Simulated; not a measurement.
# Se4Tl2Fe2, a composed functional: a self-consistent calculation at fixed positions

Program: an electronic-structure code (development build), plane waves with its own PAW datasets. The cell is strained, with displaced atoms. It was generated, and needn't be a real material.

## Input

Lengths are in Å, energies in eV and positions fractional. Keys for the starting density, mixing and convergence are left out.

```yaml
crystal:
  lattice:
    - [-0.017885, 5.510131, -0.119168]
    - [5.868288, -2.774568, -0.003016]
    - [3.350503, 0.125134, -6.10978]
  atoms:
    - { symbol: Se, position: [0.552493, 0.082578, 0.705849] }
    - { symbol: Se, position: [0.457171, 0.907223, 0.294309] }
    - { symbol: Tl, position: [0.194436, 0.360845, 0.369681] }
    - { symbol: Tl, position: [0.834773, 0.665057, 0.623093] }
    - { symbol: Fe, position: [0.253292, 0.989512, 0.003301] }
    - { symbol: Fe, position: [0.779505, 0.011042, 0.002428] }
    - { symbol: Se, position: [0.177914, 0.342283, 0.911412] }
    - { symbol: Se, position: [0.825545, 0.639697, 0.069286] }
kpoints:
  mp_grid: { grid: [4, 4, 3], shift: [0.0, 0.5, 0.0] }
magnetization:
  spin_polarized: false
scf:
  occupations: { method: fermi_dirac }
  lower_state_search: "off"
hamiltonian:
  pseudopotentials: { kind: paw }
  xc: { exchange: r2scan, correlation: pbe }
basis:
  ecutwfc: 500
```

## Result

- Free energy: -53795.5941 eV per cell, -6724.4493 eV per atom (its zero depends on the PAW datasets)
- Energy extrapolated to zero smearing: -53795.4969 eV per cell
- Valence electrons: 122
- k-points at the start of the run: 24
- Spin: not polarised

Electrons near each atom are the smooth valence density's integral over a sphere (radii in Å: Se 1.40, Tl 1.40, Fe 1.40). The spheres may overlap, only waves up to 11 Å⁻¹ are summed, and the values aren't ionic charges.

| Atom | Electrons |
|---|---|
| Se 1 | 15.06 |
| Se 2 | 15.13 |
| Tl 3 | 11.14 |
| Tl 4 | 11.14 |
| Fe 5 | 15.95 |
| Fe 6 | 16.04 |
| Se 7 | 15.25 |
| Se 8 | 15.09 |

Long-wave Fourier components of the smooth valence density, as its integral over the cell times exp(-iG·r), in electrons:

| h k l | d, Å | Re | Im |
|---|---|---|---|
| 0 0 1 | 6.069 | 31.3 | 0.66 |
| 0 1 1 | 5.436 | 28.3 | -0.52 |
| 0 1 0 | 5.106 | 23.5 | 0.72 |
| 1 -1 0 | 4.902 | -3.85 | 0.65 |
| 1 0 0 | 4.792 | -3.14 | -0.31 |
| 1 0 1 | 4.376 | 5.46 | 2.03 |
| 1 -1 -1 | 4.242 | 4.65 | -2.21 |
| 1 -1 1 | 3.493 | 16.1 | -0.74 |
| 0 1 2 | 3.458 | 22.0 | -0.68 |
| 1 0 -1 | 3.349 | 19.3 | -1.10 |
| 0 1 -1 | 3.208 | 0.93 | -1.60 |
| 1 -2 -1 | 3.183 | -22.2 | 5.62 |
| 1 1 1 | 3.175 | -18.3 | -4.48 |
| 0 0 2 | 3.035 | 15.9 | 0.68 |

This state isn't known to be the ground state.
